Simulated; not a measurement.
# Li3CeCo2, PBE: a self-consistent calculation at fixed positions

Program: an electronic-structure code (development build), plane waves with its own PAW datasets. The cell is a known structure type with other elements put in, at an estimated volume. It was generated, and needn't be a real material.

## Input

Lengths are in Å, energies in eV and positions fractional. Keys for the starting density, mixing and convergence are left out.

```yaml
crystal:
  lattice:
    - [4.08897205, 0.0, 0.0]
    - [-2.04448553, 3.54115768, 0.0]
    - [0.0, 0.0, 6.56105566]
  atoms:
    - { symbol: Li, position: [0.3333, 0.6667, 0.646] }
    - { symbol: Li, position: [0.6667, 0.3333, 0.354] }
    - { symbol: Li, position: [0.0, 0.0, 0.5] }
    - { symbol: Ce, position: [0.0, 0.0, 0.0], spin: 1.0 }
    - { symbol: Co, position: [0.3333, 0.6667, 0.25575], spin: 3.0 }
    - { symbol: Co, position: [0.6667, 0.3333, 0.74425], spin: 3.0 }
kpoints:
  mp_grid: { grid: [5, 5, 3], shift: [0.0, 0.0, 0.0] }
magnetization:
  spin_polarized: true
scf:
  occupations: { method: fermi_dirac, width: 0.0102 }
hamiltonian:
  pseudopotentials: { kind: paw }
  xc: pbe
basis:
  ecutwfc: 420
```

## Result

- Free energy: -17440.5003 eV per cell, -2906.7500 eV per atom (its zero depends on the PAW datasets)
- Energy extrapolated to zero smearing: -17440.5000 eV per cell
- Valence electrons: 55
- k-points at the start of the run: 24
- Spin: collinear
- Total spin moment of the cell: about 0.0 μB

Electrons near each atom are the smooth valence density's integral over a sphere (radii in Å: Li 1.40, Ce 1.40, Co 1.39). The spheres may overlap, only waves up to 11 Å⁻¹ are summed, and the values aren't ionic charges. The spin moments are the program's own, from other spheres that don't overlap.

| Atom | Electrons | Spin moment, μB |
|---|---|---|
| Li 1 | 3.08 | -0.01 |
| Li 2 | 3.08 | -0.01 |
| Li 3 | 2.80 | -0.01 |
| Ce 4 | 9.34 | -0.21 |
| Co 5 | 16.46 | 0.17 |
| Co 6 | 16.46 | 0.17 |

Long-wave Fourier components of the smooth valence density, as its integral over the cell times exp(-iG·r), in electrons:

| h k l | d, Å | Re | Im |
|---|---|---|---|
| 0 0 1 | 6.561 | 2.62 | 0.00 |
| 1 0 0 | 3.541 | -7.80 | 0.00 |
| 0 1 0 | 3.541 | -7.80 | 0.00 |
| 1 -1 0 | 3.541 | -7.82 | 0.00 |
| 0 0 2 | 3.280 | -20.2 | 0.00 |
| 1 0 1 | 3.116 | -15.1 | 0.00 |
| 1 0 -1 | 3.116 | 24.2 | 0.00 |
| 0 1 1 | 3.116 | 24.2 | 0.00 |
| 0 1 -1 | 3.116 | -15.1 | 0.00 |
| 1 -1 1 | 3.116 | 24.2 | 0.00 |
| 1 -1 -1 | 3.116 | -15.1 | 0.00 |
| 0 1 2 | 2.407 | 17.3 | 0.00 |
| 0 1 -2 | 2.407 | 14.5 | 0.00 |
| 1 0 2 | 2.407 | 14.5 | 0.00 |

This state isn't known to be the ground state. An open f shell has many self-consistent states, and a run often ends in a higher one.
